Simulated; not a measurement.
# GeAg2S4Ba, PBE: a self-consistent calculation at fixed positions

Program: an electronic-structure code (development build), plane waves with its own PAW datasets. The cell matches entry 7209358 of the Crystallography Open Database, at 1.047 times its volume per atom.

## Input

Lengths are in Å, energies in eV and positions fractional. Keys for the starting density, mixing and convergence are left out.

```yaml
crystal:
  lattice:
    - [-3.467119, 3.467119, 4.070869]
    - [3.467119, -3.467119, 4.070869]
    - [3.467119, 3.467119, -4.070869]
  atoms:
    - { symbol: Ge, position: [0.5, 0.5, 0.0] }
    - { symbol: Ag, position: [0.75, 0.25, 0.5] }
    - { symbol: Ag, position: [0.25, 0.75, 0.5] }
    - { symbol: S, position: [0.5323, 0.5323, 0.3766] }
    - { symbol: S, position: [0.4677, 0.8443, 0.0] }
    - { symbol: S, position: [0.1557, 0.1557, 0.6234] }
    - { symbol: S, position: [0.8443, 0.4677, 0.0] }
    - { symbol: Ba, position: [0.0, 0.0, 0.0] }
kpoints:
  mp_grid: { grid: [4, 4, 4], shift: [0.5, 0.5, 0.5] }
magnetization:
  spin_polarized: false
scf:
  occupations: { method: fermi_dirac }
  lower_state_search: "off"
hamiltonian:
  pseudopotentials: { kind: paw }
  xc: pbe
basis:
  ecutwfc: 420
```

## Result

- Free energy: -29040.1485 eV per cell, -3630.0186 eV per atom (its zero depends on the PAW datasets)
- Energy extrapolated to zero smearing: -29040.1482 eV per cell
- Valence electrons: 86
- k-points at the start of the run: 11
- Spin: not polarised

Electrons near each atom are the smooth valence density's integral over a sphere (radii in Å: Ge 1.40, Ag 1.40, S 1.32, Ba 1.40). The spheres may overlap, only waves up to 11 Å⁻¹ are summed, and the values aren't ionic charges.

| Atom | Electrons |
|---|---|
| Ge 1 | 13.29 |
| Ag 2 | 17.94 |
| Ag 3 | 17.94 |
| S 4 | 5.36 |
| S 5 | 5.36 |
| S 6 | 5.36 |
| S 7 | 5.36 |
| Ba 8 | 7.32 |

Long-wave Fourier components of the smooth valence density, as its integral over the cell times exp(-iG·r), in electrons:

| h k l | d, Å | Re | Im |
|---|---|---|---|
| 0 1 0 | 5.279 | -9.27 | 0.00 |
| 0 1 -1 | 5.279 | -9.27 | 0.00 |
| 1 0 0 | 5.279 | -9.27 | 0.00 |
| 1 0 -1 | 5.279 | -9.27 | 0.00 |
| 0 0 1 | 4.903 | -11.6 | 0.00 |
| 1 -1 0 | 4.903 | -11.6 | 0.00 |
| 1 1 -1 | 4.071 | -19.6 | 0.00 |
| 1 -1 1 | 3.467 | 33.0 | 0.00 |
| 1 -1 -1 | 3.467 | 33.0 | 0.00 |
| 0 2 -1 | 3.132 | 38.8 | 9.00 |
| 1 1 0 | 3.132 | 38.8 | -9.00 |
| 1 1 -2 | 3.132 | 38.8 | -9.00 |
| 2 0 -1 | 3.132 | 38.8 | 9.00 |
| 1 0 -2 | 2.898 | -4.67 | 5.45 |

This state isn't known to be the ground state.
